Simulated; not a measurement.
# Bi2O4ClGd, PBE +U: a self-consistent calculation at fixed positions

Program: an electronic-structure code (development build), plane waves with its own PAW datasets. The cell is a known structure type with other elements put in, then strained and with its atoms displaced. It was generated, and needn't be a real material.

## Input

Lengths are in Å, energies in eV and positions fractional. Keys for the starting density, mixing and convergence are left out.

```yaml
crystal:
  lattice:
    - [3.862745, 0.003237, 0.108837]
    - [0.003237, 3.828965, -0.101745]
    - [0.250526, -0.234201, 9.03226]
  atoms:
    - { symbol: Bi, position: [0.507181, 0.504655, 0.712372] }
    - { symbol: Bi, position: [0.473497, 0.505916, 0.286713] }
    - { symbol: O, position: [0.492953, 0.983707, 0.841759] }
    - { symbol: O, position: [0.993006, 0.492614, 0.837048] }
    - { symbol: O, position: [0.52443, 0.974911, 0.156824] }
    - { symbol: O, position: [0.984409, 0.483026, 0.164516] }
    - { symbol: Cl, position: [0.989599, 0.025815, 0.499858] }
    - { symbol: Gd, position: [0.00545, 0.993404, 0.003459] }
kpoints:
  mp_grid: { grid: [5, 5, 2], shift: [0.5, 0.5, 0.5] }
magnetization:
  spin_polarized: true
scf:
  occupations: { method: fermi_dirac, width: 0.0113 }
hamiltonian:
  pseudopotentials: { kind: paw }
  xc: pbe
  hubbard:
    projectors: all-electron-ortho-atomic
    sites: [{ species: Gd, l: f, u_eff: 2.05 }]
total_charge: -1
basis:
  ecutwfc: 420
```

## Result

- Free energy: -37467.4620 eV per cell, -4683.4328 eV per atom (its zero depends on the PAW datasets)
- Energy extrapolated to zero smearing: -37467.4616 eV per cell
- Valence electrons: 80
- k-points at the start of the run: 25
- Spin: collinear
- Total spin moment of the cell: about 7.5 μB

Electrons near each atom are the smooth valence density's integral over a sphere (radii in Å: Bi 1.40, O 0.95, Cl 1.28, Gd 1.40). The spheres may overlap, only waves up to 11 Å⁻¹ are summed, and the values aren't ionic charges. The spin moments are the program's own, from other spheres that don't overlap.

| Atom | Electrons | Spin moment, μB |
|---|---|---|
| Bi 1 | 12.89 | 0.02 |
| Bi 2 | 12.88 | 0.03 |
| O 3 | 5.73 | 0.01 |
| O 4 | 5.71 | 0.01 |
| O 5 | 5.73 | 0.01 |
| O 6 | 5.74 | 0.01 |
| Cl 7 | 6.25 | 0.03 |
| Gd 8 | 15.85 | 6.81 |

Eigenvalues of the Hubbard occupation matrices (spin up; spin down):

- Gd 8 4f: 1.00 1.00 1.00 1.00 1.00 1.00 1.00; 0.01 0.01 0.01 0.01 0.01 0.02 0.04

Long-wave Fourier components of the smooth valence density, as its integral over the cell times exp(-iG·r), in electrons:

| h k l | d, Å | Re | Im |
|---|---|---|---|
| 0 0 1 | 9.012 | 16.2 | -0.38 |
| 0 0 2 | 4.506 | -9.72 | -0.67 |
| 1 0 0 | 3.858 | -2.22 | -0.02 |
| 0 1 0 | 3.825 | -2.43 | 0.94 |
| 1 0 1 | 3.621 | 10.8 | -0.22 |
| 0 1 -1 | 3.590 | 12.3 | 1.57 |
| 1 0 -1 | 3.477 | 12.3 | 0.67 |
| 0 1 1 | 3.456 | 12.1 | 1.16 |
| 1 0 2 | 3.015 | 29.1 | -0.03 |
| 0 0 3 | 3.004 | -1.02 | -0.59 |
| 0 1 -2 | 2.995 | 28.5 | -0.26 |
| 1 0 -2 | 2.853 | 24.0 | 0.46 |
| 0 1 2 | 2.843 | 26.9 | -1.02 |
| 1 1 0 | 2.722 | 9.85 | -1.72 |

This state isn't known to be the ground state.
